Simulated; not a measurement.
# P3Y, PBE0: a self-consistent calculation at fixed positions

Program: an electronic-structure code (development build), plane waves with its own PAW datasets. The cell is a known structure type with other elements put in, then strained and with its atoms displaced. It was generated, and needn't be a real material.

## Input

Lengths are in Å, energies in eV and positions fractional. Keys for the starting density, mixing and convergence are left out.

```yaml
crystal:
  lattice:
    - [3.972849, 0.067123, 0.075013]
    - [0.067123, 4.182768, -0.023501]
    - [0.075013, -0.023501, 3.953694]
  atoms:
    - { symbol: P, position: [0.043005, 0.447972, 0.463004] }
    - { symbol: P, position: [0.592115, 0.019704, 0.538801] }
    - { symbol: P, position: [0.478477, 0.547703, 0.958039] }
    - { symbol: "Y", position: [0.983358, 0.932403, 0.072367] }
kpoints:
  mp_grid: { grid: [3, 3, 3], shift: [0, 0, 0] }
magnetization:
  spin_polarized: false
scf:
  occupations: { method: gaussian, width: 0.0495 }
hamiltonian:
  pseudopotentials: { kind: paw }
  xc: pbe0
basis:
  ecutwfc: 420
```

## Result

The hybrid ran on the mesh above. Its free energy and density were then corrected to a 5×4×5 mesh, by adding the change that a PBE run showed between the two meshes.

- Free energy: -6119.0359 eV per cell, -1529.7590 eV per atom (its zero depends on the PAW datasets)
- Valence electrons: 26
- k-points at the start of the run: 14
- Spin: not polarised

Electrons near each atom are the smooth valence density's integral over a sphere (radii in Å: P 1.39, Y 1.40). The spheres may overlap, only waves up to 11 Å⁻¹ are summed, and the values aren't ionic charges.

| Atom | Electrons |
|---|---|
| P 1 | 4.53 |
| P 2 | 4.64 |
| P 3 | 4.53 |
| Y 4 | 9.37 |

Long-wave Fourier components of the smooth valence density, as its integral over the cell times exp(-iG·r), in electrons:

| h k l | d, Å | Re | Im |
|---|---|---|---|
| 0 1 0 | 4.181 | 3.94 | 2.62 |
| 1 0 0 | 3.969 | 4.53 | 1.19 |
| 0 0 1 | 3.951 | 3.51 | -2.37 |
| 1 1 0 | 2.928 | 3.10 | 3.37 |
| 0 1 -1 | 2.890 | 1.77 | 4.74 |
| 1 0 1 | 2.855 | 2.71 | -3.42 |
| 0 1 1 | 2.854 | 3.20 | 1.31 |
| 1 -1 0 | 2.832 | 3.34 | 0.67 |
| 1 0 -1 | 2.748 | 2.59 | 2.91 |
| 1 1 1 | 2.374 | 5.99 | -0.09 |
| 1 -1 1 | 2.342 | 4.60 | -2.92 |
| 1 1 -1 | 2.331 | 4.30 | 2.23 |
| 1 -1 -1 | 2.264 | 5.18 | -0.08 |
| 0 2 0 | 2.090 | 3.14 | 2.14 |

This state isn't known to be the ground state.
